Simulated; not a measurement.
# Na4Mg2Pb2, PBE: a self-consistent calculation at fixed positions

Program: an electronic-structure code (development build), plane waves with its own PAW datasets. The cell matches entry 4338303 of the Crystallography Open Database, at 1.050 times its volume per atom.

## Input

Lengths are in Å, energies in eV and positions fractional. Keys for the starting density, mixing and convergence are left out.

```yaml
crystal:
  lattice:
    - [5.193649, 0.0, 0.0]
    - [-2.596825, 4.497833, 0.0]
    - [0.0, 0.0, 10.337497]
  atoms:
    - { symbol: Na, position: [0.3333, 0.6667, 0.5808] }
    - { symbol: Na, position: [0.6666, 0.3333, 0.0808] }
    - { symbol: Na, position: [0.3333, 0.6667, 0.9192] }
    - { symbol: Na, position: [0.6667, 0.3334, 0.4192] }
    - { symbol: Mg, position: [0.0, 0.0, 0.25] }
    - { symbol: Mg, position: [0.0, 0.0, 0.75] }
    - { symbol: Pb, position: [0.3333, 0.6667, 0.25] }
    - { symbol: Pb, position: [0.6666, 0.3333, 0.75] }
kpoints:
  mp_grid: { grid: [4, 4, 2], shift: [0.0, 0.0, 0.5] }
magnetization:
  spin_polarized: false
scf:
  occupations: { method: fermi_dirac }
  lower_state_search: "off"
hamiltonian:
  pseudopotentials: { kind: paw }
  xc: pbe
basis:
  ecutwfc: 420
```

## Result

- Free energy: -33607.1056 eV per cell, -4200.8882 eV per atom (its zero depends on the PAW datasets)
- Energy extrapolated to zero smearing: -33607.0711 eV per cell
- Valence electrons: 84
- k-points at the start of the run: 16
- Spin: not polarised

Electrons near each atom are the smooth valence density's integral over a sphere (radii in Å: Na 1.40, Mg 1.40, Pb 1.40). The spheres may overlap, only waves up to 11 Å⁻¹ are summed, and the values aren't ionic charges.

| Atom | Electrons |
|---|---|
| Na 1 | 8.23 |
| Na 2 | 8.23 |
| Na 3 | 8.23 |
| Na 4 | 8.23 |
| Mg 5 | 8.80 |
| Mg 6 | 8.80 |
| Pb 7 | 12.12 |
| Pb 8 | 12.12 |

Long-wave Fourier components of the smooth valence density, as its integral over the cell times exp(-iG·r), in electrons:

| h k l | d, Å | Re | Im |
|---|---|---|---|
| 0 0 2 | 5.169 | -23.0 | 0.00 |
| 0 1 0 | 4.498 | -9.18 | 0.00 |
| 1 -1 0 | 4.498 | -9.19 | -0.01 |
| 1 0 0 | 4.498 | -9.19 | -0.01 |
| 0 1 1 | 4.124 | 4.67 | 0.00 |
| 0 1 -1 | 4.124 | -4.67 | 0.00 |
| 1 -1 1 | 4.124 | 4.67 | 0.00 |
| 1 -1 -1 | 4.124 | -4.67 | 0.00 |
| 1 0 1 | 4.124 | -4.67 | -0.01 |
| 1 0 -1 | 4.124 | 4.66 | 0.00 |
| 0 1 2 | 3.393 | -13.8 | 0.00 |
| 0 1 -2 | 3.393 | -13.8 | 0.00 |
| 1 -1 2 | 3.393 | -13.8 | 0.00 |
| 1 -1 -2 | 3.393 | -13.8 | 0.00 |

This state isn't known to be the ground state.
